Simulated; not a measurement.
# B2Br6, r2SCAN: a self-consistent calculation at fixed positions

Program: an electronic-structure code (development build), plane waves with its own PAW datasets. The cell matches entry 1511460 of the Crystallography Open Database, at 1.018 times its volume per atom.

## Input

Lengths are in Å, energies in eV and positions fractional. Keys for the starting density, mixing and convergence are left out.

```yaml
crystal:
  lattice:
    - [6.46827262, 0.0, 0.0]
    - [-3.23413631, 5.60168865, 0.0]
    - [0.0, 0.0, 6.88692388]
  atoms:
    - { symbol: B, position: [0.3333, 0.6667, 0.25] }
    - { symbol: B, position: [0.6666, 0.3333, 0.75] }
    - { symbol: Br, position: [0.04715, 0.36314, 0.25] }
    - { symbol: Br, position: [0.68401, 0.04715, 0.75] }
    - { symbol: Br, position: [0.63686, 0.68401, 0.25] }
    - { symbol: Br, position: [0.95285, 0.63686, 0.75] }
    - { symbol: Br, position: [0.31599, 0.95285, 0.25] }
    - { symbol: Br, position: [0.36314, 0.31599, 0.75] }
kpoints:
  mp_grid: { grid: [3, 3, 3], shift: [0.0, 0.0, 0.0] }
magnetization:
  spin_polarized: false
scf:
  occupations: { method: fermi_dirac }
  lower_state_search: "off"
hamiltonian:
  pseudopotentials: { kind: paw }
  xc: r2scan
basis:
  ecutwfc: 500
```

## Result

- Free energy: -17074.9306 eV per cell, -2134.3663 eV per atom (its zero depends on the PAW datasets)
- Energy extrapolated to zero smearing: -17074.9306 eV per cell
- Valence electrons: 48
- k-points at the start of the run: 10
- Spin: not polarised

Electrons near each atom are the smooth valence density's integral over a sphere (radii in Å: B 1.15, Br 1.40). The spheres may overlap, only waves up to 11 Å⁻¹ are summed, and the values aren't ionic charges.

| Atom | Electrons |
|---|---|
| B 1 | 3.04 |
| B 2 | 3.04 |
| Br 3 | 6.20 |
| Br 4 | 6.20 |
| Br 5 | 6.20 |
| Br 6 | 6.20 |
| Br 7 | 6.20 |
| Br 8 | 6.20 |

Long-wave Fourier components of the smooth valence density, as its integral over the cell times exp(-iG·r), in electrons:

| h k l | d, Å | Re | Im |
|---|---|---|---|
| 0 1 0 | 5.602 | -3.30 | 0.00 |
| 1 0 0 | 5.602 | -3.30 | 0.00 |
| 1 -1 0 | 5.602 | -3.30 | 0.00 |
| 0 1 1 | 4.346 | 7.35 | 0.00 |
| 0 1 -1 | 4.346 | -7.35 | 0.00 |
| 1 0 1 | 4.346 | -7.34 | 0.00 |
| 1 0 -1 | 4.346 | 7.34 | 0.00 |
| 1 -1 1 | 4.346 | 7.34 | 0.00 |
| 1 -1 -1 | 4.346 | -7.34 | 0.00 |
| 0 0 2 | 3.443 | -24.1 | 0.00 |
| 1 1 0 | 3.234 | -6.37 | 0.00 |
| 1 -2 0 | 3.234 | -6.37 | 0.00 |
| 2 -1 0 | 3.234 | -6.37 | 0.00 |
| 0 1 2 | 2.933 | 1.83 | 0.00 |

This state isn't known to be the ground state.
